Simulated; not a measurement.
# Ba2Ti2O6, PBE +U: a self-consistent calculation at fixed positions

Program: an electronic-structure code (development build), plane waves with its own PAW datasets. The cell matches entry 9016624 of the Crystallography Open Database, at 0.997 times its volume per atom.

## Input

Lengths are in Å, energies in eV and positions fractional. Keys for the starting density, mixing and convergence are left out.

```yaml
crystal:
  lattice:
    - [4.01100319, 0.01141675, 3.99952651]
    - [0.01144671, 3.9995365, 0.0]
    - [3.98810977, -0.01141675, -3.99952651]
  atoms:
    - { symbol: Ba, position: [0.0, 0.0, 0.0] }
    - { symbol: Ba, position: [0.5, 0.0, 0.5] }
    - { symbol: Ti, position: [0.4893, 0.4893, 0.0] }
    - { symbol: Ti, position: [0.9893, 0.4893, 0.5] }
    - { symbol: O, position: [0.26565, 0.5113, 0.24565] }
    - { symbol: O, position: [0.76565, 0.5113, 0.74565] }
    - { symbol: O, position: [0.26565, 0.5113, 0.75435] }
    - { symbol: O, position: [0.76565, 0.5113, 0.25435] }
    - { symbol: O, position: [0.0113, 0.02, 0.5] }
    - { symbol: O, position: [0.5113, 0.02, 0.0] }
kpoints:
  mp_grid: { grid: [3, 5, 3], shift: [0.5, 0.0, 0.0] }
magnetization:
  spin_polarized: true
scf:
  occupations: { method: fermi_dirac }
hamiltonian:
  pseudopotentials: { kind: paw }
  xc: pbe
  hubbard:
    projectors: all-electron-ortho-atomic
    sites: [{ species: Ti, l: d, u_eff: 7.0 }]
basis:
  ecutwfc: 420
```

## Result

- Free energy: -20307.1643 eV per cell, -2030.7164 eV per atom (its zero depends on the PAW datasets)
- Energy extrapolated to zero smearing: -20307.1643 eV per cell
- Valence electrons: 80
- k-points at the start of the run: 16
- Spin: collinear, with every site's spin moment under 0.01 μB

Electrons near each atom are the smooth valence density's integral over a sphere (radii in Å: Ba 1.40, Ti 1.40, O 0.95). The spheres may overlap, only waves up to 11 Å⁻¹ are summed, and the values aren't ionic charges.

| Atom | Electrons |
|---|---|
| Ba 1 | 7.46 |
| Ba 2 | 7.46 |
| Ti 3 | 11.76 |
| Ti 4 | 11.76 |
| O 5 | 5.76 |
| O 6 | 5.76 |
| O 7 | 5.76 |
| O 8 | 5.76 |
| O 9 | 5.76 |
| O 10 | 5.76 |

Long-wave Fourier components of the smooth valence density, as its integral over the cell times exp(-iG·r), in electrons:

| h k l | d, Å | Re | Im |
|---|---|---|---|
| 1 0 -1 | 3.999 | -16.8 | -1.01 |
| 1 0 1 | 3.999 | -16.8 | -1.01 |
| 0 1 0 | 3.999 | -16.8 | -1.01 |
| 2 0 0 | 2.832 | 11.0 | 4.09 |
| 1 1 1 | 2.832 | 11.0 | 4.09 |
| 1 1 -1 | 2.832 | 11.0 | 4.09 |
| 0 0 2 | 2.824 | 10.8 | 0.00 |
| 1 -1 1 | 2.824 | 10.8 | 0.00 |
| 1 -1 -1 | 2.824 | 10.8 | 0.00 |
| 2 1 0 | 2.316 | 13.8 | -8.20 |
| 0 1 2 | 2.307 | 14.2 | -2.74 |
| 0 1 -2 | 2.307 | 14.2 | -2.74 |
| 2 -1 0 | 2.307 | 14.2 | -2.74 |
| 2 0 -2 | 2.000 | 29.3 | -2.04 |

This state isn't known to be the ground state.
